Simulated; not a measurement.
# Pr2O2I2, a composed functional: a self-consistent calculation at fixed positions

Program: an electronic-structure code (development build), plane waves with its own PAW datasets. The cell is a known structure type with other elements put in, then strained and with its atoms displaced. It was generated, and needn't be a real material.

## Input

Lengths are in Å, energies in eV and positions fractional. Keys for the starting density, mixing and convergence are left out.

```yaml
crystal:
  lattice:
    - [4.37179, 0.004978, -0.000466]
    - [0.004978, 4.353007, 0.011005]
    - [-0.000855, 0.020204, 8.023198]
  atoms:
    - { symbol: Pr, position: [0.270632, 0.27105, 0.145615] }
    - { symbol: Pr, position: [0.746695, 0.723488, 0.840899] }
    - { symbol: O, position: [0.733263, 0.233164, 0.016212] }
    - { symbol: O, position: [0.267166, 0.739684, 0.991606] }
    - { symbol: I, position: [0.266536, 0.258727, 0.626576] }
    - { symbol: I, position: [0.731024, 0.737932, 0.343047] }
kpoints:
  mp_grid: { grid: [4, 4, 3], shift: [0.5, 0.5, 0.5] }
magnetization:
  spin_polarized: false
scf:
  occupations: { method: fermi_dirac }
  lower_state_search: "off"
hamiltonian:
  pseudopotentials: { kind: paw }
  xc: { exchange: { slater: 0.78, b88: 0.22 }, correlation: lyp }
basis:
  ecutwfc: 420
```

## Result

- Free energy: -29280.0516 eV per cell, -4880.0086 eV per atom (its zero depends on the PAW datasets)
- Energy extrapolated to zero smearing: -29279.5383 eV per cell
- Valence electrons: 72
- k-points at the start of the run: 24
- Spin: not polarised

Electrons near each atom are the smooth valence density's integral over a sphere (radii in Å: Pr 1.40, O 0.95, I 1.40). The spheres may overlap, only waves up to 11 Å⁻¹ are summed, and the values aren't ionic charges.

| Atom | Electrons |
|---|---|
| Pr 1 | 10.35 |
| Pr 2 | 10.28 |
| O 3 | 5.56 |
| O 4 | 5.56 |
| I 5 | 15.09 |
| I 6 | 15.11 |

Long-wave Fourier components of the smooth valence density, as its integral over the cell times exp(-iG·r), in electrons:

| h k l | d, Å | Re | Im |
|---|---|---|---|
| 0 0 1 | 8.023 | 4.97 | -1.64 |
| 1 0 0 | 4.372 | -5.31 | 0.05 |
| 0 1 0 | 4.353 | -3.97 | -0.03 |
| 0 0 2 | 4.012 | 0.02 | -1.94 |
| 1 0 -1 | 3.839 | -7.55 | 0.33 |
| 1 0 1 | 3.838 | 7.35 | 2.26 |
| 0 1 1 | 3.834 | 5.92 | 1.26 |
| 0 1 -1 | 3.818 | -6.10 | 1.34 |
| 1 1 0 | 3.088 | -22.6 | 0.82 |
| 1 -1 0 | 3.081 | 23.0 | -0.10 |
| 0 1 2 | 2.957 | -29.7 | -4.87 |
| 1 0 -2 | 2.956 | 27.8 | -5.19 |
| 1 0 2 | 2.955 | -28.2 | -4.06 |
| 0 1 -2 | 2.942 | 31.6 | -4.04 |

This state isn't known to be the ground state.
